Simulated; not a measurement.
# Tl2Se8Al2Hg2Sn, r2SCAN: a self-consistent calculation at fixed positions

Program: an electronic-structure code (development build), plane waves with its own PAW datasets. The cell is a stack of two films. It was generated, and needn't be a real material.

## Input

Lengths are in Å, energies in eV and positions fractional. Keys for the starting density, mixing and convergence are left out.

```yaml
crystal:
  lattice:
    - [6.156671, -0.12457, 0.107866]
    - [3.204014, -5.795036, -0.075795]
    - [0.2023, 0.241155, 11.470152]
  atoms:
    - { symbol: Tl, position: [0.553174, 0.403701, 0.160746] }
    - { symbol: Tl, position: [0.057837, 0.444888, 0.167241] }
    - { symbol: Se, position: [0.390191, 0.216558, 0.426443] }
    - { symbol: Se, position: [0.044941, 0.944116, 0.258703] }
    - { symbol: Se, position: [0.747936, 0.553043, 0.405455] }
    - { symbol: Se, position: [0.577015, 0.883715, 0.096378] }
    - { symbol: Al, position: [0.797574, 0.871875, 0.41674] }
    - { symbol: Al, position: [0.301823, 0.919627, 0.401858] }
    - { symbol: Hg, position: [0.827135, 0.238893, 0.563355] }
    - { symbol: Hg, position: [0.51832, 0.906772, 0.667486] }
    - { symbol: Se, position: [0.065935, 0.369358, 0.939621] }
    - { symbol: Se, position: [0.977381, 0.542422, 0.637859] }
    - { symbol: Se, position: [0.571531, 0.24994, 0.758081] }
    - { symbol: Se, position: [0.319474, 0.756042, 0.848757] }
    - { symbol: Sn, position: [0.932432, 0.086122, 0.927878] }
kpoints:
  mp_grid: { grid: [4, 3, 2], shift: [0.0, 0.0, 0.0] }
magnetization:
  spin_polarized: false
scf:
  occupations: { method: cold, width: 0.2586 }
  lower_state_search: "off"
hamiltonian:
  pseudopotentials: { kind: paw }
  xc: r2scan
basis:
  ecutwfc: 500
```

## Result

- Free energy: -101517.3780 eV per cell, -6767.8252 eV per atom (its zero depends on the PAW datasets)
- Energy extrapolated to zero smearing: -101517.3747 eV per cell
- Valence electrons: 214
- k-points at the start of the run: 14
- Spin: not polarised

Electrons near each atom are the smooth valence density's integral over a sphere (radii in Å: Tl 1.40, Se 1.40, Al 1.40, Hg 1.40, Sn 1.40). The spheres may overlap, only waves up to 11 Å⁻¹ are summed, and the values aren't ionic charges.

| Atom | Electrons |
|---|---|
| Tl 1 | 11.19 |
| Tl 2 | 11.31 |
| Se 3 | 15.14 |
| Se 4 | 15.11 |
| Se 5 | 15.16 |
| Se 6 | 14.74 |
| Al 7 | 2.13 |
| Al 8 | 2.20 |
| Hg 9 | 18.61 |
| Hg 10 | 18.54 |
| Se 11 | 15.03 |
| Se 12 | 14.86 |
| Se 13 | 14.89 |
| Se 14 | 14.95 |
| Sn 15 | 12.27 |

Long-wave Fourier components of the smooth valence density, as its integral over the cell times exp(-iG·r), in electrons:

| h k l | d, Å | Re | Im |
|---|---|---|---|
| 0 0 1 | 11.456 | -7.67 | 11.9 |
| 0 0 2 | 5.728 | -4.03 | -10.2 |
| 0 1 0 | 5.725 | 0.49 | -22.6 |
| 1 1 0 | 5.518 | -12.7 | -17.9 |
| 1 0 0 | 5.322 | -0.49 | 18.8 |
| 0 1 -1 | 5.215 | 1.38 | 5.93 |
| 0 1 1 | 5.032 | 9.58 | 15.2 |
| 1 1 1 | 4.993 | 10.6 | 2.01 |
| 1 1 -1 | 4.950 | 8.68 | 0.80 |
| 1 0 1 | 4.927 | 5.91 | -32.0 |
| 1 0 -1 | 4.733 | 8.54 | -11.3 |
| 0 1 -2 | 4.143 | -12.8 | -20.7 |
| 1 0 2 | 4.005 | 38.9 | 19.8 |
| 1 1 2 | 3.997 | -12.4 | 8.34 |

This state isn't known to be the ground state.
